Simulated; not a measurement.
# H4PtNa2, PBE0: a self-consistent calculation at fixed positions

Program: an electronic-structure code (development build), plane waves with its own PAW datasets. The cell is strained, with displaced atoms. It was generated, and needn't be a real material.

## Input

Lengths are in Å, energies in eV and positions fractional. Keys for the starting density, mixing and convergence are left out.

```yaml
crystal:
  lattice:
    - [-2.719698, 2.716756, 3.487104]
    - [2.738683, -2.728514, 3.510929]
    - [2.69703, 2.705846, -3.496216]
  atoms:
    - { symbol: H, position: [0.219906, 0.22289, 0.442167] }
    - { symbol: H, position: [0.21838, 0.786966, 0.006843] }
    - { symbol: H, position: [0.782261, 0.783598, 0.572257] }
    - { symbol: H, position: [0.787036, 0.208837, 0.99812] }
    - { symbol: Pt, position: [0.992468, 0.991097, 0.985301] }
    - { symbol: Na, position: [0.753875, 0.254019, 0.505537] }
    - { symbol: Na, position: [0.2483, 0.752711, 0.50123] }
kpoints:
  mp_grid: { grid: [3, 3, 3], shift: [0, 0, 0] }
magnetization:
  spin_polarized: false
scf:
  occupations: { method: fermi_dirac }
hamiltonian:
  pseudopotentials: { kind: paw }
  xc: pbe0
basis:
  ecutwfc: 420
```

## Result

The hybrid ran on the mesh above. Its free energy and density were then corrected to a 4×4×5 mesh, by adding the change that a PBE run showed between the two meshes.

- Free energy: -15562.2950 eV per cell, -2223.1850 eV per atom (its zero depends on the PAW datasets)
- Valence electrons: 40
- k-points at the start of the run: 14
- Spin: not polarised

Electrons near each atom are the smooth valence density's integral over a sphere (radii in Å: H 0.66, Pt 1.40, Na 1.40). The spheres may overlap, only waves up to 11 Å⁻¹ are summed, and the values aren't ionic charges.

| Atom | Electrons |
|---|---|
| H 1 | 0.66 |
| H 2 | 0.70 |
| H 3 | 0.75 |
| H 4 | 0.72 |
| Pt 5 | 17.39 |
| Na 6 | 8.20 |
| Na 7 | 8.20 |

Long-wave Fourier components of the smooth valence density, as its integral over the cell times exp(-iG·r), in electrons:

| h k l | d, Å | Re | Im |
|---|---|---|---|
| 0 1 0 | 4.304 | 14.7 | 0.78 |
| 0 1 -1 | 4.293 | 14.6 | -0.48 |
| 1 0 -1 | 4.282 | 14.7 | -0.61 |
| 1 0 0 | 4.279 | 14.9 | 0.64 |
| 1 -1 0 | 3.855 | -1.21 | -0.25 |
| 0 0 1 | 3.823 | -1.34 | 1.61 |
| 1 1 -1 | 3.499 | 1.44 | 0.28 |
| 1 -1 -1 | 2.718 | 20.2 | -0.59 |
| 1 -1 1 | 2.711 | 20.1 | 0.84 |
| 0 2 -1 | 2.599 | 21.9 | -0.12 |
| 1 1 0 | 2.583 | 21.7 | 0.65 |
| 2 0 -1 | 2.583 | 21.8 | 0.17 |
| 1 1 -2 | 2.579 | 21.7 | -0.63 |
| 1 -2 0 | 2.307 | 7.25 | -0.49 |

This state isn't known to be the ground state.
